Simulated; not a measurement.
# Cs4Ga4H8, r2SCAN: a self-consistent calculation at fixed positions

Program: an electronic-structure code (development build), plane waves with its own PAW datasets. The cell is a known structure type with other elements put in, at an estimated volume. It was generated, and needn't be a real material.

## Input

Lengths are in Å, energies in eV and positions fractional. Keys for the starting density, mixing and convergence are left out.

```yaml
crystal:
  lattice:
    - [7.647213, 0.0, 0.0]
    - [0.0, 4.60027, 0.0]
    - [0.0, 0.0, 9.79458]
  atoms:
    - { symbol: Cs, position: [0.3828, 0.25, 0.1734] }
    - { symbol: Cs, position: [0.1172, 0.75, 0.6734] }
    - { symbol: Cs, position: [0.8828, 0.25, 0.3266] }
    - { symbol: Cs, position: [0.6172, 0.75, 0.8266] }
    - { symbol: Ga, position: [0.4365, 0.25, 0.5351] }
    - { symbol: Ga, position: [0.0635, 0.75, 0.0351] }
    - { symbol: Ga, position: [0.9365, 0.25, 0.9649] }
    - { symbol: Ga, position: [0.5635, 0.75, 0.4649] }
    - { symbol: H, position: [0.2229, 0.25, 0.4822] }
    - { symbol: H, position: [0.2771, 0.75, 0.9822] }
    - { symbol: H, position: [0.7229, 0.25, 0.0178] }
    - { symbol: H, position: [0.7771, 0.75, 0.5178] }
    - { symbol: H, position: [0.1044, 0.75, 0.2056] }
    - { symbol: H, position: [0.3956, 0.25, 0.7056] }
    - { symbol: H, position: [0.6044, 0.75, 0.2944] }
    - { symbol: H, position: [0.8956, 0.25, 0.7944] }
kpoints:
  mp_grid: { grid: [3, 4, 2], shift: [0.5, 0.0, 0.5] }
magnetization:
  spin_polarized: false
scf:
  occupations: { method: fermi_dirac }
  lower_state_search: "off"
hamiltonian:
  pseudopotentials: { kind: paw }
  xc: r2scan
basis:
  ecutwfc: 500
```

## Result

- Free energy: -38037.2561 eV per cell, -2377.3285 eV per atom (its zero depends on the PAW datasets)
- Energy extrapolated to zero smearing: -38037.2560 eV per cell
- Valence electrons: 96
- k-points at the start of the run: 6
- Spin: not polarised

Electrons near each atom are the smooth valence density's integral over a sphere (radii in Å: Cs 1.40, Ga 1.40, H 0.66). The spheres may overlap, only waves up to 11 Å⁻¹ are summed, and the values aren't ionic charges.

| Atom | Electrons |
|---|---|
| Cs 1 | 6.70 |
| Cs 2 | 6.70 |
| Cs 3 | 6.70 |
| Cs 4 | 6.70 |
| Ga 5 | 12.20 |
| Ga 6 | 12.20 |
| Ga 7 | 12.20 |
| Ga 8 | 12.20 |
| H 9 | 0.66 |
| H 10 | 0.66 |
| H 11 | 0.66 |
| H 12 | 0.66 |
| H 13 | 0.66 |
| H 14 | 0.66 |
| H 15 | 0.66 |
| H 16 | 0.66 |

Long-wave Fourier components of the smooth valence density, as its integral over the cell times exp(-iG·r), in electrons:

| h k l | d, Å | Re | Im |
|---|---|---|---|
| 1 0 1 | 6.028 | 33.5 | 0.00 |
| 1 0 -1 | 6.028 | 33.5 | 0.00 |
| 0 0 2 | 4.897 | 28.0 | 0.00 |
| 0 1 1 | 4.164 | -5.05 | 0.00 |
| 0 1 -1 | 4.164 | 5.05 | 0.00 |
| 1 0 2 | 4.124 | -18.0 | 0.00 |
| 1 0 -2 | 4.124 | 18.0 | 0.00 |
| 2 0 0 | 3.824 | 27.9 | 0.00 |
| 1 1 1 | 3.657 | 13.9 | 0.00 |
| 1 1 -1 | 3.657 | 13.9 | 0.00 |
| 1 -1 1 | 3.657 | -13.9 | 0.00 |
| 1 -1 -1 | 3.657 | -13.9 | 0.00 |
| 2 0 1 | 3.562 | 4.69 | 0.00 |
| 2 0 -1 | 3.562 | -4.69 | 0.00 |

This state isn't known to be the ground state.
